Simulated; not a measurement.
# Se2Au2B2, PBE: a self-consistent calculation at fixed positions

Program: an electronic-structure code (development build), plane waves with its own PAW datasets. The cell is a known structure type with other elements put in, then strained and with its atoms displaced. It was generated, and needn't be a real material.

## Input

Lengths are in Å, energies in eV and positions fractional. Keys for the starting density, mixing and convergence are left out.

```yaml
crystal:
  lattice:
    - [4.214014, -0.016666, -0.000183]
    - [-2.12144, 3.571617, -0.069307]
    - [-0.000295, -0.129429, 6.679067]
  atoms:
    - { symbol: Se, position: [0.006934, 0.990182, 0.508285] }
    - { symbol: Au, position: [0.621199, 0.324531, 0.228268] }
    - { symbol: Au, position: [0.640384, 0.332907, 0.78052] }
    - { symbol: Se, position: [0.018907, 0.974234, 0.998543] }
    - { symbol: B, position: [0.404789, 0.681314, 0.264105] }
    - { symbol: B, position: [0.358451, 0.690936, 0.707903] }
kpoints:
  mp_grid: { grid: [5, 5, 3], shift: [0.5, 0.5, 0.5] }
magnetization:
  spin_polarized: false
scf:
  occupations: { method: fermi_dirac }
  lower_state_search: "off"
hamiltonian:
  pseudopotentials: { kind: paw }
  xc: pbe
basis:
  ecutwfc: 420
```

## Result

- Free energy: -37541.8155 eV per cell, -6256.9693 eV per atom (its zero depends on the PAW datasets)
- Energy extrapolated to zero smearing: -37541.7731 eV per cell
- Valence electrons: 76
- k-points at the start of the run: 38
- Spin: not polarised

Electrons near each atom are the smooth valence density's integral over a sphere (radii in Å: Se 1.40, Au 1.40, B 1.15). The spheres may overlap, only waves up to 11 Å⁻¹ are summed, and the values aren't ionic charges.

| Atom | Electrons |
|---|---|
| Se 1 | 14.75 |
| Au 2 | 17.93 |
| Au 3 | 17.87 |
| Se 4 | 14.90 |
| B 5 | 2.37 |
| B 6 | 2.25 |

Long-wave Fourier components of the smooth valence density, as its integral over the cell times exp(-iG·r), in electrons:

| h k l | d, Å | Re | Im |
|---|---|---|---|
| 0 0 1 | 6.675 | 4.70 | 0.66 |
| 1 -1 0 | 3.639 | 13.8 | -27.1 |
| 1 0 0 | 3.614 | 3.31 | 15.5 |
| 0 1 0 | 3.561 | 9.81 | -17.8 |
| 0 0 2 | 3.338 | -3.78 | -0.11 |
| 1 -1 1 | 3.222 | -1.56 | -6.71 |
| 1 0 -1 | 3.205 | -1.78 | 0.34 |
| 0 1 -1 | 3.194 | -1.42 | -3.12 |
| 1 -1 -1 | 3.170 | -1.36 | -5.60 |
| 1 0 1 | 3.152 | -3.04 | 4.53 |
| 0 1 1 | 3.092 | -2.21 | -2.48 |
| 1 -1 2 | 2.484 | 25.6 | 11.0 |
| 0 1 -2 | 2.484 | 26.8 | 18.0 |
| 1 0 -2 | 2.477 | 33.4 | -12.6 |

This state isn't known to be the ground state.
